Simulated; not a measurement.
# YRbS2, r2SCAN: a self-consistent calculation at fixed positions

Program: an electronic-structure code (development build), plane waves with its own PAW datasets. The cell is a slab in vacuum. It was generated, and needn't be a real material.

## Input

Lengths are in Å, energies in eV and positions fractional. Keys for the starting density, mixing and convergence are left out.

```yaml
crystal:
  lattice:
    - [8.107013, 0.0, 0.0]
    - [1.047857, -4.018674, 0.0]
    - [0.0, 0.0, 10.771627]
  atoms:
    - { symbol: "Y", position: [0.476227, 0.35073, 0.132144] }
    - { symbol: Rb, position: [0.907631, 0.621465, 0.290767] }
    - { symbol: S, position: [0.664117, 0.618886, 0.010435] }
    - { symbol: S, position: [0.272507, 0.025355, 0.23042] }
kpoints:
  mp_grid: { grid: [3, 5, 1], shift: [0.5, 0.5, 0.0] }
magnetization:
  spin_polarized: false
scf:
  occupations: { method: fermi_dirac, width: 0.0173 }
  lower_state_search: "off"
hamiltonian:
  pseudopotentials: { kind: paw }
  xc: r2scan
basis:
  ecutwfc: 500
```

## Result

- Free energy: -8953.6623 eV per cell, -2238.4156 eV per atom (its zero depends on the PAW datasets)
- Energy extrapolated to zero smearing: -8953.6623 eV per cell
- Valence electrons: 32
- k-points at the start of the run: 8
- Spin: not polarised

Electrons near each atom are the smooth valence density's integral over a sphere (radii in Å: Y 1.40, Rb 1.40, S 1.32). The spheres may overlap, only waves up to 11 Å⁻¹ are summed, and the values aren't ionic charges.

| Atom | Electrons |
|---|---|
| Y 1 | 8.75 |
| Rb 2 | 7.44 |
| S 3 | 5.26 |
| S 4 | 5.27 |

Long-wave Fourier components of the smooth valence density, as its integral over the cell times exp(-iG·r), in electrons:

| h k l | d, Å | Re | Im |
|---|---|---|---|
| 0 0 1 | 10.772 | 11.4 | -21.4 |
| 1 0 0 | 7.845 | -6.52 | 1.94 |
| 1 0 1 | 6.341 | -12.3 | 3.77 |
| 1 0 -1 | 6.341 | -7.77 | 0.78 |
| 0 0 2 | 5.386 | -6.54 | -6.75 |
| 1 0 2 | 4.440 | -8.44 | 15.4 |
| 1 0 -2 | 4.440 | -2.24 | -4.92 |
| 0 1 0 | 4.019 | -6.90 | 0.64 |
| 1 1 0 | 4.011 | -4.43 | -0.98 |
| 2 0 0 | 3.922 | 3.03 | 4.65 |
| 0 1 1 | 3.765 | -4.40 | 1.09 |
| 0 1 -1 | 3.765 | -3.22 | -5.03 |
| 1 1 1 | 3.759 | 3.74 | 3.53 |
| 1 1 -1 | 3.759 | 1.34 | -4.73 |

This state isn't known to be the ground state.
